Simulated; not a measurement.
# CePb3, PBE: a self-consistent calculation at fixed positions

Program: an electronic-structure code (development build), plane waves with its own PAW datasets. The cell matches entry 1525520 of the Crystallography Open Database, at 0.967 times its volume per atom.

## Input

Lengths are in Å, energies in eV and positions fractional. Keys for the starting density, mixing and convergence are left out.

```yaml
crystal:
  lattice:
    - [4.820306, 0.0, 0.0]
    - [0.0, 4.820306, 0.0]
    - [0.0, 0.0, 4.820306]
  atoms:
    - { symbol: Ce, position: [0.0, 0.0, 0.0] }
    - { symbol: Pb, position: [0.0, 0.5, 0.5] }
    - { symbol: Pb, position: [0.5, 0.0, 0.5] }
    - { symbol: Pb, position: [0.5, 0.5, 0.0] }
kpoints:
  mp_grid: { grid: [4, 4, 4], shift: [0.5, 0.5, 0.5] }
magnetization:
  spin_polarized: false
scf:
  occupations: { method: fermi_dirac }
  lower_state_search: "off"
hamiltonian:
  pseudopotentials: { kind: paw }
  xc: pbe
basis:
  ecutwfc: 420
```

## Result

- Free energy: -42296.3235 eV per cell, -10574.0809 eV per atom (its zero depends on the PAW datasets)
- Energy extrapolated to zero smearing: -42296.2014 eV per cell
- Valence electrons: 54
- k-points at the start of the run: 4
- Spin: not polarised

Electrons near each atom are the smooth valence density's integral over a sphere (radii in Å: Ce 1.40, Pb 1.40). The spheres may overlap, only waves up to 11 Å⁻¹ are summed, and the values aren't ionic charges.

| Atom | Electrons |
|---|---|
| Ce 1 | 9.35 |
| Pb 2 | 12.09 |
| Pb 3 | 12.09 |
| Pb 4 | 12.09 |

Long-wave Fourier components of the smooth valence density, as its integral over the cell times exp(-iG·r), in electrons:

| h k l | d, Å | Re | Im |
|---|---|---|---|
| 0 0 1 | 4.820 | -2.70 | 0.00 |
| 0 1 0 | 4.820 | -2.70 | 0.00 |
| 1 0 0 | 4.820 | -2.70 | 0.00 |
| 0 1 1 | 3.409 | -2.99 | 0.00 |
| 0 1 -1 | 3.409 | -2.99 | 0.00 |
| 1 0 1 | 3.409 | -2.99 | 0.00 |
| 1 0 -1 | 3.409 | -2.99 | 0.00 |
| 1 1 0 | 3.409 | -2.99 | 0.00 |
| 1 -1 0 | 3.409 | -2.99 | 0.00 |
| 1 1 1 | 2.783 | 24.6 | 0.00 |
| 1 1 -1 | 2.783 | 24.6 | 0.00 |
| 1 -1 1 | 2.783 | 24.6 | 0.00 |
| 1 -1 -1 | 2.783 | 24.6 | 0.00 |
| 0 0 2 | 2.410 | 20.0 | 0.00 |

This state isn't known to be the ground state.
